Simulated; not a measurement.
# Sn6Pr2, PBE: a self-consistent calculation at fixed positions

Program: an electronic-structure code (development build), plane waves with its own PAW datasets. The cell matches entry 1539066 of the Crystallography Open Database, at 1.003 times its volume per atom.

## Input

Lengths are in Å, energies in eV and positions fractional. Keys for the starting density, mixing and convergence are left out.

```yaml
crystal:
  lattice:
    - [4.73016454, 0.0, 0.0]
    - [0.0, 4.73016454, 0.0]
    - [0.0, 0.0, 9.46032909]
  atoms:
    - { symbol: Sn, position: [0.0, 0.5, 0.25] }
    - { symbol: Sn, position: [0.0, 0.5, 0.75] }
    - { symbol: Sn, position: [0.5, 0.0, 0.25] }
    - { symbol: Sn, position: [0.5, 0.0, 0.75] }
    - { symbol: Sn, position: [0.5, 0.5, 0.0] }
    - { symbol: Sn, position: [0.5, 0.5, 0.5] }
    - { symbol: Pr, position: [0.0, 0.0, 0.0] }
    - { symbol: Pr, position: [0.0, 0.0, 0.5] }
kpoints:
  mp_grid: { grid: [4, 4, 2], shift: [0.0, 0.0, 0.5] }
magnetization:
  spin_polarized: true
scf:
  occupations: { method: fermi_dirac }
hamiltonian:
  pseudopotentials: { kind: paw }
  xc: pbe
basis:
  ecutwfc: 420
```

## Result

- Free energy: -50019.0301 eV per cell, -6252.3788 eV per atom (its zero depends on the PAW datasets)
- Energy extrapolated to zero smearing: -50018.8602 eV per cell
- Valence electrons: 110
- k-points at the start of the run: 16 (the crystal's symmetry wasn't imposed)
- Spin: collinear
- Total spin moment of the cell: about 0.0 μB

Electrons near each atom are the smooth valence density's integral over a sphere (radii in Å: Sn 1.40, Pr 1.40). The spheres may overlap, only waves up to 11 Å⁻¹ are summed, and the values aren't ionic charges. The spin moments are the program's own, from other spheres that don't overlap.

| Atom | Electrons | Spin moment, μB |
|---|---|---|
| Sn 1 | 12.22 | 0.00 |
| Sn 2 | 12.22 | 0.00 |
| Sn 3 | 12.22 | 0.00 |
| Sn 4 | 12.22 | 0.00 |
| Sn 5 | 12.22 | -0.01 |
| Sn 6 | 12.22 | 0.01 |
| Pr 7 | 10.49 | -2.18 |
| Pr 8 | 10.49 | 2.19 |

Long-wave Fourier components of the smooth valence density, as its integral over the cell times exp(-iG·r), in electrons:

| h k l | d, Å | Re | Im |
|---|---|---|---|
| 0 0 2 | 4.730 | -3.96 | 0.00 |
| 0 1 0 | 4.730 | -3.95 | 0.00 |
| 1 0 0 | 4.730 | -3.95 | 0.00 |
| 0 1 2 | 3.345 | -4.97 | 0.00 |
| 0 1 -2 | 3.345 | -4.97 | 0.00 |
| 1 0 2 | 3.345 | -4.97 | 0.00 |
| 1 0 -2 | 3.345 | -4.97 | 0.00 |
| 1 1 0 | 3.345 | -4.97 | 0.00 |
| 1 -1 0 | 3.345 | -4.97 | 0.00 |
| 1 1 2 | 2.731 | 54.4 | 0.00 |
| 1 1 -2 | 2.731 | 54.4 | 0.00 |
| 1 -1 2 | 2.731 | 54.4 | 0.00 |
| 1 -1 -2 | 2.731 | 54.4 | 0.00 |
| 0 0 4 | 2.365 | 45.8 | 0.00 |

This state isn't known to be the ground state. An open f shell has many self-consistent states, and a run often ends in a higher one.
